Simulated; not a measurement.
# Si4O8, RPBE: a self-consistent calculation at fixed positions

Program: an electronic-structure code (development build), plane waves with its own PAW datasets. The cell matches entry 8104534 of the Crystallography Open Database, at 1.039 times its volume per atom.

## Input

Lengths are in Å, energies in eV and positions fractional. Keys for the starting density, mixing and convergence are left out.

```yaml
crystal:
  lattice:
    - [4.42107501, 2.53211627, 0.0]
    - [4.42107501, -2.53211627, 0.0]
    - [0.0, 0.0, -8.30635422]
  atoms:
    - { symbol: Si, position: [0.7197, 0.6173, 0.812] }
    - { symbol: Si, position: [0.2803, 0.3827, 0.312] }
    - { symbol: Si, position: [0.6173, 0.7197, 0.188] }
    - { symbol: Si, position: [0.3827, 0.2803, 0.688] }
    - { symbol: O, position: [0.327, 0.327, 0.5] }
    - { symbol: O, position: [0.673, 0.673, 0.0] }
    - { symbol: O, position: [0.5774, 0.4226, 0.75] }
    - { symbol: O, position: [0.4226, 0.5774, 0.25] }
    - { symbol: O, position: [0.5685, 0.9321, 0.7199] }
    - { symbol: O, position: [0.4315, 0.0679, 0.2199] }
    - { symbol: O, position: [0.9321, 0.5685, 0.2801] }
    - { symbol: O, position: [0.0679, 0.4315, 0.7801] }
kpoints:
  mp_grid: { grid: [4, 4, 2], shift: [0.0, 0.0, 0.0] }
magnetization:
  spin_polarized: false
scf:
  occupations: { method: gaussian, width: 0.015 }
  lower_state_search: "off"
hamiltonian:
  pseudopotentials: { kind: paw }
  xc: rpbe
basis:
  ecutwfc: 420
```

## Result

- Free energy: -7121.9130 eV per cell, -593.4928 eV per atom (its zero depends on the PAW datasets)
- Energy extrapolated to zero smearing: -7121.9130 eV per cell
- Valence electrons: 64
- k-points at the start of the run: 14
- Spin: not polarised

Electrons near each atom are the smooth valence density's integral over a sphere (radii in Å: Si 1.40, O 0.95). The spheres may overlap, only waves up to 11 Å⁻¹ are summed, and the values aren't ionic charges.

| Atom | Electrons |
|---|---|
| Si 1 | 8.13 |
| Si 2 | 8.13 |
| Si 3 | 8.13 |
| Si 4 | 8.13 |
| O 5 | 6.06 |
| O 6 | 6.06 |
| O 7 | 6.06 |
| O 8 | 6.06 |
| O 9 | 6.08 |
| O 10 | 6.08 |
| O 11 | 6.08 |
| O 12 | 6.08 |

Long-wave Fourier components of the smooth valence density, as its integral over the cell times exp(-iG·r), in electrons:

| h k l | d, Å | Re | Im |
|---|---|---|---|
| 1 1 0 | 4.421 | -20.8 | 0.00 |
| 0 1 0 | 4.394 | -18.0 | 0.00 |
| 1 0 0 | 4.394 | -18.0 | 0.00 |
| 0 0 2 | 4.153 | -24.6 | 0.00 |
| 1 1 1 | 3.903 | 0.00 | -10.6 |
| 1 1 -1 | 3.903 | 0.00 | -10.6 |
| 0 1 1 | 3.884 | 5.78 | 9.48 |
| 0 1 -1 | 3.884 | -5.78 | 9.48 |
| 1 0 1 | 3.884 | -5.78 | 9.48 |
| 1 0 -1 | 3.884 | 5.78 | 9.48 |
| 1 1 2 | 3.027 | 3.99 | 0.00 |
| 1 1 -2 | 3.027 | 3.99 | 0.00 |
| 0 1 2 | 3.018 | 4.98 | -6.88 |
| 0 1 -2 | 3.018 | 4.98 | 6.88 |

This state isn't known to be the ground state.
